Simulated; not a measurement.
# SnHgNb2Se4, LDA: a self-consistent calculation at fixed positions

Program: an electronic-structure code (development build), plane waves with its own PAW datasets. The cell is a known structure type with other elements put in, at an estimated volume. It was generated, and needn't be a real material.

## Input

Lengths are in Å, energies in eV and positions fractional. Keys for the starting density, mixing and convergence are left out.

```yaml
crystal:
  lattice:
    - [-3.767127, 3.767127, 3.244928]
    - [3.767127, -3.767127, 3.244928]
    - [3.767127, 3.767127, -3.244928]
  atoms:
    - { symbol: Sn, position: [0.5, 0.5, 0.0] }
    - { symbol: Hg, position: [0.0, 0.0, 0.0] }
    - { symbol: Nb, position: [0.5, 0.0, 0.5], spin: 1, spin_axis: [0.6039, 0.6039, -0.52019] }
    - { symbol: Nb, position: [0.0, 0.5, 0.5], spin: -1, spin_axis: [0.6039, 0.6039, -0.52019] }
    - { symbol: Se, position: [0.5641, 0.5641, 0.6556] }
    - { symbol: Se, position: [0.4359, 0.0915, 0.0] }
    - { symbol: Se, position: [0.9085, 0.9085, 0.3444] }
    - { symbol: Se, position: [0.0915, 0.4359, 0.0] }
kpoints:
  mp_grid: { grid: [4, 4, 4], shift: [0.0, 0.0, 0.0] }
magnetization:
  noncollinear: true
  spin_orbit: false
scf:
  occupations: { method: cold, width: 0.041 }
hamiltonian:
  pseudopotentials: { kind: paw }
  xc: lda
basis:
  ecutwfc: 420
```

## Result

- Free energy: -49814.5280 eV per cell, -6226.8160 eV per atom (its zero depends on the PAW datasets)
- Energy extrapolated to zero smearing: -49814.5278 eV per cell
- Valence electrons: 124
- k-points at the start of the run: 13
- Spin: spinor wavefunctions
- Total spin moment of the cell: about (0.0, 0.0, 0.0) μB

Electrons near each atom are the smooth valence density's integral over a sphere (radii in Å: Sn 1.40, Hg 1.40, Nb 1.40, Se 1.40). The spheres may overlap, only waves up to 11 Å⁻¹ are summed, and the values aren't ionic charges. The spin moments are the program's own, under a smooth weight round each atom that overlaps its neighbours', so an atom can show some of a neighbour's spin and they needn't add up to the total.

| Atom | Electrons | Spin moment (x, y, z), μB |
|---|---|---|
| Sn 1 | 12.73 | 0.00, 0.00, 0.00 |
| Hg 2 | 18.87 | 0.00, 0.00, 0.00 |
| Nb 3 | 11.01 | 0.83, 0.83, -0.71 |
| Nb 4 | 11.01 | -0.83, -0.83, 0.71 |
| Se 5 | 15.13 | 0.00, 0.00, 0.00 |
| Se 6 | 15.13 | 0.00, 0.00, 0.00 |
| Se 7 | 15.13 | 0.00, 0.00, 0.00 |
| Se 8 | 15.13 | 0.00, 0.00, 0.00 |

Long-wave Fourier components of the smooth valence density, as its integral over the cell times exp(-iG·r), in electrons:

| h k l | d, Å | Re | Im |
|---|---|---|---|
| 0 0 1 | 5.327 | 20.0 | 0.00 |
| 1 -1 0 | 5.327 | 20.0 | 0.00 |
| 0 1 0 | 4.917 | 3.29 | 0.00 |
| 0 1 -1 | 4.917 | 3.29 | 0.00 |
| 1 0 0 | 4.917 | 3.29 | 0.00 |
| 1 0 -1 | 4.917 | 3.29 | 0.00 |
| 1 -1 -1 | 3.767 | 13.4 | 0.00 |
| 1 -1 1 | 3.767 | 13.4 | 0.00 |
| 1 1 -1 | 3.245 | -8.63 | 0.00 |
| 0 1 1 | 2.990 | 5.33 | -31.7 |
| 0 1 -2 | 2.990 | 5.33 | -31.7 |
| 1 0 -2 | 2.990 | 5.33 | -31.7 |
| 1 -2 0 | 2.990 | 5.33 | -31.7 |
| 1 -2 1 | 2.990 | 5.33 | -31.7 |

This state isn't known to be the ground state.
